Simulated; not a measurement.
# V2C2, PBE: a self-consistent calculation at fixed positions

Program: an electronic-structure code (development build), plane waves with its own PAW datasets. The cell is strained, with displaced atoms. It was generated, and needn't be a real material.

## Input

Lengths are in Å, energies in eV and positions fractional. Keys for the starting density, mixing and convergence are left out.

```yaml
crystal:
  lattice:
    - [-2.167214, 4.375338, 2.152157]
    - [2.207914, -0.039293, 2.271443]
    - [2.128514, 2.148266, 0.040107]
  atoms:
    - { symbol: V, position: [0.027632, 0.013436, 0.966216] }
    - { symbol: V, position: [0.468849, 0.525074, 0.951134] }
    - { symbol: C, position: [0.279109, 0.720641, 0.52291] }
    - { symbol: C, position: [0.726164, 0.202737, 0.514199] }
kpoints:
  mp_grid: { grid: [4, 7, 7], shift: [0.5, 0.0, 0.0] }
magnetization:
  spin_polarized: false
scf:
  occupations: { method: fermi_dirac }
  lower_state_search: "off"
hamiltonian:
  pseudopotentials: { kind: paw }
  xc: pbe
basis:
  ecutwfc: 420
```

## Result

- Free energy: -6326.7163 eV per cell, -1581.6791 eV per atom (its zero depends on the PAW datasets)
- Energy extrapolated to zero smearing: -6326.6797 eV per cell
- Valence electrons: 34
- k-points at the start of the run: 98
- Spin: not polarised

Electrons near each atom are the smooth valence density's integral over a sphere (radii in Å: V 1.40, C 1.06). The spheres may overlap, only waves up to 11 Å⁻¹ are summed, and the values aren't ionic charges.

| Atom | Electrons |
|---|---|
| V 1 | 12.35 |
| V 2 | 13.06 |
| C 3 | 4.08 |
| C 4 | 3.64 |

Long-wave Fourier components of the smooth valence density, as the integral over the cell of the density times exp(-iG·r), in electrons:

| h k l | d, Å | Re | Im |
|---|---|---|---|
| 1 0 0 | 5.000 | -1.07 | -3.96 |
| 0 1 0 | 2.713 | 0.27 | 0.69 |
| 0 1 1 | 2.620 | -0.35 | -0.27 |
| 1 0 1 | 2.603 | 1.70 | -3.40 |
| 1 -1 0 | 2.592 | 10.5 | 2.99 |
| 1 1 1 | 2.530 | 10.3 | 1.75 |
| 2 0 0 | 2.500 | 9.75 | 0.44 |
| 0 0 1 | 2.469 | 10.0 | 4.13 |
| 1 1 0 | 2.220 | 15.4 | -0.74 |
| 2 0 1 | 2.177 | 13.5 | 2.70 |
| 1 -1 -1 | 2.156 | 14.8 | -1.94 |
| 2 -1 0 | 2.034 | 1.34 | -4.69 |
| 2 1 1 | 2.013 | 1.70 | -4.06 |
| 1 0 -1 | 1.959 | -0.10 | -1.35 |

This state isn't known to be the ground state.
